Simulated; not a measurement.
# Ga8Y2Li2K2O8S2, PBE: a self-consistent calculation at fixed positions

Program: an electronic-structure code (development build), plane waves with its own PAW datasets. The cell is a stack of two films. It was generated, and needn't be a real material.

## Input

Lengths are in Å, energies in eV and positions fractional. Keys for the starting density, mixing and convergence are left out.

```yaml
crystal:
  lattice:
    - [4.829518, -0.015046, 0.024066]
    - [-0.794851, 7.208547, -0.122896]
    - [0.064731, -0.21401, 12.744367]
  atoms:
    - { symbol: Ga, position: [0.17742, 0.029562, 0.225658] }
    - { symbol: Ga, position: [0.651114, 0.027559, 0.486769] }
    - { symbol: Ga, position: [0.162989, 0.58279, 0.216252] }
    - { symbol: Ga, position: [0.658471, 0.583271, 0.485734] }
    - { symbol: Ga, position: [0.664961, 0.101614, 0.127359] }
    - { symbol: Ga, position: [0.140198, 0.112096, 0.400482] }
    - { symbol: Ga, position: [0.66586, 0.493506, 0.137344] }
    - { symbol: Ga, position: [0.160199, 0.497264, 0.400741] }
    - { symbol: "Y", position: [0.167185, 0.815464, 0.041201] }
    - { symbol: "Y", position: [0.668582, 0.805979, 0.301092] }
    - { symbol: Li, position: [0.168567, 0.294846, 0.040058] }
    - { symbol: Li, position: [0.659769, 0.304686, 0.307276] }
    - { symbol: K, position: [0.723462, 0.771502, 0.815844] }
    - { symbol: K, position: [0.298542, 0.043466, 0.662787] }
    - { symbol: O, position: [0.633711, 0.160572, 0.93987] }
    - { symbol: O, position: [0.475818, 0.007639, 0.957155] }
    - { symbol: O, position: [0.80359, 0.12707, 0.728144] }
    - { symbol: O, position: [0.209858, 0.683422, 0.747368] }
    - { symbol: O, position: [0.079181, 0.260273, 0.891375] }
    - { symbol: O, position: [0.935045, 0.540515, 0.591289] }
    - { symbol: O, position: [0.736776, 0.409521, 0.813431] }
    - { symbol: O, position: [0.286466, 0.397641, 0.665379] }
    - { symbol: S, position: [0.800479, 0.241139, 0.855127] }
    - { symbol: S, position: [0.245265, 0.563092, 0.62996] }
kpoints:
  mp_grid: { grid: [4, 3, 2], shift: [0.5, 0.5, 0.0] }
magnetization:
  spin_polarized: false
scf:
  occupations: { method: gaussian, width: 0.1694 }
  lower_state_search: "off"
hamiltonian:
  pseudopotentials: { kind: paw }
  xc: pbe
basis:
  ecutwfc: 420
```

## Result

- Free energy: -47781.0641 eV per cell, -1990.8777 eV per atom (its zero depends on the PAW datasets)
- Energy extrapolated to zero smearing: -47781.0086 eV per cell
- Valence electrons: 210
- k-points at the start of the run: 12
- Spin: not polarised

Electrons near each atom are the smooth valence density's integral over a sphere (radii in Å: Ga 1.40, Y 1.40, Li 1.40, K 1.40, O 0.95, S 1.32). The spheres may overlap, only waves up to 11 Å⁻¹ are summed, and the values aren't ionic charges.

| Atom | Electrons |
|---|---|
| Ga 1 | 12.18 |
| Ga 2 | 11.84 |
| Ga 3 | 12.12 |
| Ga 4 | 12.03 |
| Ga 5 | 11.92 |
| Ga 6 | 12.04 |
| Ga 7 | 11.92 |
| Ga 8 | 11.95 |
| Y 9 | 8.86 |
| Y 10 | 8.92 |
| Li 11 | 2.79 |
| Li 12 | 2.69 |
| K 13 | 7.88 |
| K 14 | 7.91 |
| O 15 | 6.31 |
| O 16 | 5.95 |
| O 17 | 5.58 |
| O 18 | 5.66 |
| O 19 | 6.02 |
| O 20 | 5.85 |
| O 21 | 5.98 |
| O 22 | 6.13 |
| S 23 | 10.02 |
| S 24 | 8.46 |

Long-wave Fourier components of the smooth valence density, as its integral over the cell times exp(-iG·r), in electrons:

| h k l | d, Å | Re | Im |
|---|---|---|---|
| 0 0 1 | 12.739 | -7.95 | -19.7 |
| 0 1 0 | 7.203 | 2.12 | -7.79 |
| 0 0 2 | 6.369 | -8.85 | -1.19 |
| 0 1 -1 | 6.361 | 5.85 | -3.51 |
| 0 1 1 | 6.183 | 21.0 | -11.0 |
| 0 1 -2 | 4.852 | -1.70 | -13.5 |
| 1 0 0 | 4.799 | 0.42 | 2.50 |
| 0 1 2 | 4.695 | 12.8 | 1.36 |
| 1 0 1 | 4.500 | -13.9 | 6.49 |
| 1 0 -1 | 4.481 | 4.65 | 11.0 |
| 0 0 3 | 4.246 | -21.0 | -14.0 |
| 1 -1 0 | 4.219 | -17.0 | 4.85 |
| 1 -1 1 | 4.035 | -24.1 | -21.5 |
| 1 -1 -1 | 3.975 | -13.5 | -5.63 |

This state isn't known to be the ground state.
